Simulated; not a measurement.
# NBe, a composed functional: a self-consistent calculation at fixed positions

Program: an electronic-structure code (development build), plane waves with its own PAW datasets. The system is an isolated atom, molecule or cluster in a periodic box.

## Input

Lengths are in Å, energies in eV and positions fractional. Keys for the starting density, mixing and convergence are left out.

```yaml
crystal:
  lattice:
    - [10.824635, 0.0, 0.0]
    - [0.0, 9.152141, 0.0]
    - [0.0, 0.0, 10.918982]
  atoms:
    - { symbol: "N", position: [0.041005, 0.705262, 0.134651] }
    - { symbol: Be, position: [0.998413, 0.623911, 0.255843] }
kpoints:
  mp_grid: { grid: [1, 1, 1], shift: [0.0, 0.0, 0.0] }
magnetization:
  spin_polarized: false
scf:
  occupations: { method: cold, width: 0.1089 }
  lower_state_search: "off"
hamiltonian:
  pseudopotentials: { kind: paw }
  xc: { exchange: r2scan, correlation: pbesol }
basis:
  ecutwfc: 500
```

## Result

- Free energy: -471.7264 eV per cell, -235.8632 eV per atom (its zero depends on the PAW datasets)
- Energy extrapolated to zero smearing: -471.7137 eV per cell
- Valence electrons: 7
- k-points at the start of the run: 1
- Spin: not polarised

Electrons near each atom are the smooth valence density's integral over a sphere (radii in Å: N 1.02, Be 1.31). The spheres may overlap, only waves up to 11 Å⁻¹ are summed, and the values aren't ionic charges.

| Atom | Electrons |
|---|---|
| N 1 | 4.44 |
| Be 2 | 1.88 |

Long-wave Fourier components of the smooth valence density, as its integral over the cell times exp(-iG·r), in electrons:

| h k l | d, Å | Re | Im |
|---|---|---|---|
| 0 0 1 | 10.919 | 3.61 | -5.32 |
| 1 0 0 | 10.825 | 6.44 | -1.38 |
| 0 1 0 | 9.152 | -2.28 | 5.96 |
| 1 0 1 | 7.687 | 2.34 | -5.73 |
| 1 0 -1 | 7.687 | 4.35 | 4.06 |
| 0 1 1 | 7.014 | 3.47 | 5.02 |
| 0 1 -1 | 7.014 | -5.50 | 1.42 |
| 1 1 0 | 6.989 | -0.85 | 5.89 |
| 1 -1 0 | 6.989 | -3.32 | -5.12 |
| 1 1 1 | 5.886 | 4.25 | 3.96 |
| 1 1 -1 | 5.886 | -4.61 | 2.46 |
| 1 -1 1 | 5.886 | -5.55 | -0.23 |
| 1 -1 -1 | 5.886 | 2.15 | -5.32 |
| 0 0 2 | 5.460 | -1.63 | -4.84 |

This state isn't known to be the ground state.
